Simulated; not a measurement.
# Ni2Y2In4, PBE: a self-consistent calculation at fixed positions

Program: an electronic-structure code (development build), plane waves with its own PAW datasets. The cell is strained, with displaced atoms. It was generated, and needn't be a real material.

## Input

Lengths are in Å, energies in eV and positions fractional. Keys for the starting density, mixing and convergence are left out.

```yaml
crystal:
  lattice:
    - [4.326236, 0.028001, 0.003307]
    - [2.12931, -5.21242, 0.08645]
    - [-0.005595, 0.118813, -6.986687]
  atoms:
    - { symbol: Ni, position: [0.768742, 0.437762, 0.75767] }
    - { symbol: Ni, position: [0.178823, 0.588333, 0.23827] }
    - { symbol: "Y", position: [0.078709, 0.857339, 0.739721] }
    - { symbol: "Y", position: [0.924763, 0.114453, 0.230162] }
    - { symbol: In, position: [0.361808, 0.266977, 0.940879] }
    - { symbol: In, position: [0.633766, 0.716209, 0.4625] }
    - { symbol: In, position: [0.635254, 0.714467, 0.030694] }
    - { symbol: In, position: [0.361778, 0.28556, 0.567513] }
kpoints:
  mp_grid: { grid: [5, 4, 3], shift: [0.0, 0.5, 0.5] }
magnetization:
  spin_polarized: false
scf:
  occupations: { method: fermi_dirac }
  lower_state_search: "off"
hamiltonian:
  pseudopotentials: { kind: paw }
  xc: pbe
basis:
  ecutwfc: 420
```

## Result

- Free energy: -41770.8951 eV per cell, -5221.3619 eV per atom (its zero depends on the PAW datasets)
- Energy extrapolated to zero smearing: -41770.8346 eV per cell
- Valence electrons: 110
- k-points at the start of the run: 30
- Spin: not polarised

Electrons near each atom are the smooth valence density's integral over a sphere (radii in Å: Ni 1.38, Y 1.40, In 1.40). The spheres may overlap, only waves up to 11 Å⁻¹ are summed, and the values aren't ionic charges.

| Atom | Electrons |
|---|---|
| Ni 1 | 17.87 |
| Ni 2 | 17.62 |
| Y 3 | 8.95 |
| Y 4 | 8.87 |
| In 5 | 11.75 |
| In 6 | 11.68 |
| In 7 | 11.76 |
| In 8 | 11.70 |

Long-wave Fourier components of the smooth valence density, as its integral over the cell times exp(-iG·r), in electrons:

| h k l | d, Å | Re | Im |
|---|---|---|---|
| 0 0 1 | 6.984 | 2.98 | 4.14 |
| 0 1 0 | 5.224 | -25.7 | 3.25 |
| 0 1 -1 | 4.252 | -15.5 | 1.49 |
| 0 1 1 | 4.118 | 14.6 | -3.36 |
| 1 0 0 | 4.015 | -3.82 | 0.96 |
| 1 1 0 | 3.979 | -4.19 | 0.60 |
| 1 0 1 | 3.498 | -13.4 | -6.25 |
| 0 0 2 | 3.492 | -13.5 | -3.04 |
| 1 1 -1 | 3.479 | -16.9 | -0.49 |
| 1 0 -1 | 3.465 | 15.0 | 6.71 |
| 1 1 1 | 3.436 | 16.5 | -0.46 |
| 0 1 -2 | 2.949 | 12.2 | 0.58 |
| 0 1 2 | 2.860 | 12.6 | 0.04 |
| 1 -1 0 | 2.730 | 9.27 | -5.00 |

This state isn't known to be the ground state.
